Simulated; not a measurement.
# Ru2S4, PBE: a self-consistent calculation at fixed positions

Program: an electronic-structure code (development build), plane waves with its own PAW datasets. The cell is a known structure type with other elements put in, at an estimated volume. It was generated, and needn't be a real material.

## Input

Lengths are in Å, energies in eV and positions fractional. Keys for the starting density, mixing and convergence are left out.

```yaml
crystal:
  lattice:
    - [5.556333, 0.0, 0.0]
    - [0.0, 6.254206, 0.0]
    - [0.0, 0.0, 3.00295]
  atoms:
    - { symbol: Ru, position: [0.0, 0.0, 0.0] }
    - { symbol: Ru, position: [0.5, 0.5, 0.5] }
    - { symbol: S, position: [0.1848, 0.3596, 0.0] }
    - { symbol: S, position: [0.8152, 0.6404, 0.0] }
    - { symbol: S, position: [0.6848, 0.1404, 0.5] }
    - { symbol: S, position: [0.3152, 0.8596, 0.5] }
kpoints:
  mp_grid: { grid: [3, 3, 6], shift: [0.0, 0.0, 0.0] }
magnetization:
  spin_polarized: false
scf:
  occupations: { method: gaussian, width: 0.2421 }
  lower_state_search: "off"
hamiltonian:
  pseudopotentials: { kind: paw }
  xc: pbe
basis:
  ecutwfc: 420
```

## Result

- Free energy: -15366.1477 eV per cell, -2561.0246 eV per atom (its zero depends on the PAW datasets)
- Energy extrapolated to zero smearing: -15366.0584 eV per cell
- Valence electrons: 56
- k-points at the start of the run: 16
- Spin: not polarised

Electrons near each atom are the smooth valence density's integral over a sphere (radii in Å: Ru 1.40, S 1.32). The spheres may overlap, only waves up to 11 Å⁻¹ are summed, and the values aren't ionic charges.

| Atom | Electrons |
|---|---|
| Ru 1 | 15.10 |
| Ru 2 | 15.10 |
| S 3 | 5.25 |
| S 4 | 5.25 |
| S 5 | 5.25 |
| S 6 | 5.25 |

Long-wave Fourier components of the smooth valence density, as its integral over the cell times exp(-iG·r), in electrons:

| h k l | d, Å | Re | Im |
|---|---|---|---|
| 1 1 0 | 4.154 | 20.2 | 0.00 |
| 1 -1 0 | 4.154 | 20.2 | 0.00 |
| 0 2 0 | 3.127 | 17.8 | 0.00 |
| 2 0 0 | 2.778 | 11.8 | 0.00 |
| 1 2 0 | 2.725 | 7.57 | 0.00 |
| 1 -2 0 | 2.725 | -7.57 | 0.00 |
| 0 1 1 | 2.707 | 12.0 | 0.00 |
| 0 1 -1 | 2.707 | 12.0 | 0.00 |
| 1 0 1 | 2.642 | 20.0 | 0.00 |
| 1 0 -1 | 2.642 | 20.0 | 0.00 |
| 2 1 0 | 2.539 | -4.07 | 0.00 |
| 2 -1 0 | 2.539 | 4.07 | 0.00 |
| 1 1 1 | 2.434 | -4.54 | 0.00 |
| 1 1 -1 | 2.434 | -4.54 | 0.00 |

This state isn't known to be the ground state.
